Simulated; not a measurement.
# H3MgK, PBE: a self-consistent calculation at fixed positions

Program: an electronic-structure code (development build), plane waves with its own PAW datasets. The cell is strained, with displaced atoms. It was generated, and needn't be a real material.

## Input

Lengths are in Å, energies in eV and positions fractional. Keys for the starting density, mixing and convergence are left out.

```yaml
crystal:
  lattice:
    - [4.161662, -0.033953, 0.009425]
    - [-0.033953, 4.115644, -0.058121]
    - [0.009425, -0.058121, 3.871128]
  atoms:
    - { symbol: H, position: [0.985503, 0.533312, 0.483057] }
    - { symbol: H, position: [0.488127, 0.963594, 0.491403] }
    - { symbol: H, position: [0.509951, 0.480828, 0.012843] }
    - { symbol: Mg, position: [0.501512, 0.500543, 0.49236] }
    - { symbol: K, position: [0.988436, 0.005956, 0.969664] }
kpoints:
  mp_grid: { grid: [4, 5, 5], shift: [0.5, 0.0, 0.0] }
magnetization:
  spin_polarized: false
scf:
  occupations: { method: fermi_dirac }
  lower_state_search: "off"
hamiltonian:
  pseudopotentials: { kind: paw }
  xc: pbe
basis:
  ecutwfc: 420
```

## Result

- Free energy: -3510.3548 eV per cell, -702.0710 eV per atom (its zero depends on the PAW datasets)
- Energy extrapolated to zero smearing: -3510.3548 eV per cell
- Valence electrons: 22
- k-points at the start of the run: 50
- Spin: not polarised

Electrons near each atom are the smooth valence density's integral over a sphere (radii in Å: H 0.66, Mg 1.40, K 1.40). The spheres may overlap, only waves up to 11 Å⁻¹ are summed, and the values aren't ionic charges.

| Atom | Electrons |
|---|---|
| H 1 | 0.65 |
| H 2 | 0.66 |
| H 3 | 0.68 |
| Mg 4 | 8.99 |
| K 5 | 7.86 |

Long-wave Fourier components of the smooth valence density, as its integral over the cell times exp(-iG·r), in electrons:

| h k l | d, Å | Re | Im |
|---|---|---|---|
| 1 0 0 | 4.161 | -2.58 | 0.63 |
| 0 1 0 | 4.114 | -2.57 | 0.10 |
| 0 0 1 | 3.870 | -2.69 | 0.56 |
| 1 -1 0 | 2.950 | 11.2 | 0.25 |
| 1 1 0 | 2.902 | 11.1 | -0.04 |
| 0 1 -1 | 2.861 | 10.8 | -2.01 |
| 1 0 1 | 2.840 | 10.8 | 1.57 |
| 1 0 -1 | 2.828 | 10.8 | -0.96 |
| 0 1 1 | 2.779 | 10.7 | 0.69 |
| 1 -1 1 | 2.373 | -0.78 | 0.88 |
| 1 1 -1 | 2.341 | -0.68 | -0.07 |
| 1 -1 -1 | 2.319 | -0.69 | -0.04 |
| 1 1 1 | 2.303 | -0.82 | 0.82 |
| 2 0 0 | 2.081 | 10.6 | 0.46 |

This state isn't known to be the ground state.
